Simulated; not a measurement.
# In2H2, a composed functional: a self-consistent calculation at fixed positions

Program: an electronic-structure code (development build), plane waves with its own PAW datasets. The cell is a known structure type with other elements put in, then strained and with its atoms displaced. It was generated, and needn't be a real material.

## Input

Lengths are in Å, energies in eV and positions fractional. Keys for the starting density, mixing and convergence are left out.

```yaml
crystal:
  lattice:
    - [0.002779, 3.130322, 3.180003]
    - [3.139064, 0.004989, 3.177793]
    - [3.1179, 3.106948, 0.026153]
  atoms:
    - { symbol: In, position: [0.520321, 0.452048, 0.514174] }
    - { symbol: In, position: [0.886756, 0.620839, 0.759441] }
    - { symbol: H, position: [0.957238, 0.036066, 0.086934] }
    - { symbol: H, position: [0.386293, 0.185795, 0.221321] }
kpoints:
  mp_grid: { grid: [5, 5, 5], shift: [0.0, 0.5, 0.5] }
magnetization:
  spin_polarized: false
scf:
  occupations: { method: fermi_dirac }
  lower_state_search: "off"
hamiltonian:
  pseudopotentials: { kind: paw }
  xc: { exchange: rpw86, correlation: lda }
basis:
  ecutwfc: 420
```

## Result

- Free energy: -11432.5051 eV per cell, -2858.1263 eV per atom (its zero depends on the PAW datasets)
- Energy extrapolated to zero smearing: -11432.4879 eV per cell
- Valence electrons: 28
- k-points at the start of the run: 63
- Spin: not polarised

Electrons near each atom are the smooth valence density's integral over a sphere (radii in Å: In 1.40, H 0.66). The spheres may overlap, only waves up to 11 Å⁻¹ are summed, and the values aren't ionic charges.

| Atom | Electrons |
|---|---|
| In 1 | 11.67 |
| In 2 | 11.70 |
| H 3 | 0.62 |
| H 4 | 0.60 |

Long-wave Fourier components of the smooth valence density, as its integral over the cell times exp(-iG·r), in electrons:

| h k l | d, Å | Re | Im |
|---|---|---|---|
| 1 1 1 | 3.634 | -8.68 | -9.01 |
| 1 0 0 | 3.630 | -1.85 | 6.43 |
| 0 1 0 | 3.627 | -13.5 | 2.46 |
| 0 0 1 | 3.594 | -7.24 | 8.15 |
| 1 1 0 | 3.166 | -0.06 | 2.12 |
| 0 1 1 | 3.127 | 1.84 | -4.69 |
| 1 0 1 | 3.116 | 3.01 | 4.81 |
| 1 2 1 | 2.233 | 10.3 | 5.30 |
| 2 1 1 | 2.231 | 9.40 | -5.43 |
| 1 0 -1 | 2.216 | 9.90 | -4.17 |
| 1 -1 0 | 2.214 | 5.12 | -7.91 |
| 0 1 -1 | 2.211 | 9.64 | 6.50 |
| 1 1 2 | 2.201 | 11.6 | -1.47 |
| 2 2 1 | 1.912 | -3.47 | 2.70 |

This state isn't known to be the ground state.
